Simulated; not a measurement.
# Ba3Cr2O8, r2SCAN: a self-consistent calculation at fixed positions

Program: an electronic-structure code (development build), plane waves with its own PAW datasets. The cell is a slab in vacuum. It was generated, and needn't be a real material.

## Input

Lengths are in Å, energies in eV and positions fractional. Keys for the starting density, mixing and convergence are left out.

```yaml
crystal:
  lattice:
    - [5.802397, 0.0, 0.0]
    - [2.907453, 7.384977, 0.0]
    - [0.0, 0.0, 21.00155061]
  atoms:
    - { symbol: Ba, position: [0.793448, 0.920775, 0.49843674] }
    - { symbol: Ba, position: [0.076523, 0.339442, 0.4522941] }
    - { symbol: Ba, position: [0.509665, 0.497783, 0.54778829] }
    - { symbol: Cr, position: [0.371823, 0.762345, 0.40473202] }
    - { symbol: Cr, position: [0.215362, 0.086794, 0.59526798] }
    - { symbol: O, position: [0.249403, 0.989704, 0.42502139] }
    - { symbol: O, position: [0.322274, 0.864821, 0.57904742] }
    - { symbol: O, position: [0.415333, 0.184692, 0.56143364] }
    - { symbol: O, position: [0.618861, 0.271967, 0.44834664] }
    - { symbol: O, position: [0.887383, 0.183502, 0.56086961] }
    - { symbol: O, position: [0.158687, 0.656796, 0.43728175] }
    - { symbol: O, position: [0.678045, 0.654972, 0.44036032] }
    - { symbol: O, position: [0.951175, 0.588083, 0.55024741] }
kpoints:
  mp_grid: { grid: [4, 3, 1], shift: [0.0, 0.5, 0.0] }
magnetization:
  spin_polarized: false
scf:
  occupations: { method: fermi_dirac }
  lower_state_search: "off"
hamiltonian:
  pseudopotentials: { kind: paw }
  xc: r2scan
efield:
  axis: 3
  dipole_correction: true
basis:
  ecutwfc: 500
```

## Result

- Free energy: -29209.3165 eV per cell, -2246.8705 eV per atom (its zero depends on the PAW datasets)
- Energy extrapolated to zero smearing: -29209.1073 eV per cell
- Valence electrons: 106
- k-points at the start of the run: 7
- Spin: not polarised

Electrons near each atom are the smooth valence density's integral over a sphere (radii in Å: Ba 1.40, Cr 1.40, O 0.95). The spheres may overlap, only waves up to 11 Å⁻¹ are summed, and the values aren't ionic charges.

| Atom | Electrons |
|---|---|
| Ba 1 | 7.35 |
| Ba 2 | 7.34 |
| Ba 3 | 7.34 |
| Cr 4 | 14.23 |
| Cr 5 | 14.50 |
| O 6 | 5.61 |
| O 7 | 5.64 |
| O 8 | 5.61 |
| O 9 | 5.45 |
| O 10 | 5.56 |
| O 11 | 5.56 |
| O 12 | 5.58 |
| O 13 | 5.45 |

Long-wave Fourier components of the smooth valence density, as its integral over the cell times exp(-iG·r), in electrons:

| h k l | d, Å | Re | Im |
|---|---|---|---|
| 0 0 1 | 21.002 | -95.3 | -0.01 |
| 0 0 2 | 10.501 | 66.9 | 0.08 |
| 0 1 0 | 7.385 | 8.63 | 4.02 |
| 0 0 3 | 7.000 | -29.7 | -0.27 |
| 0 1 1 | 6.967 | 5.25 | 3.50 |
| 0 1 -1 | 6.967 | -18.1 | -9.34 |
| 0 1 2 | 6.041 | -18.3 | -10.4 |
| 0 1 -2 | 6.041 | 19.9 | 10.6 |
| 1 1 0 | 5.402 | 4.88 | -21.7 |
| 1 0 0 | 5.399 | -5.69 | -20.1 |
| 0 0 4 | 5.250 | -5.66 | 0.52 |
| 1 1 1 | 5.232 | -2.82 | 12.2 |
| 1 1 -1 | 5.232 | -4.86 | 22.0 |
| 1 0 1 | 5.229 | 5.46 | 19.3 |

This state isn't known to be the ground state.
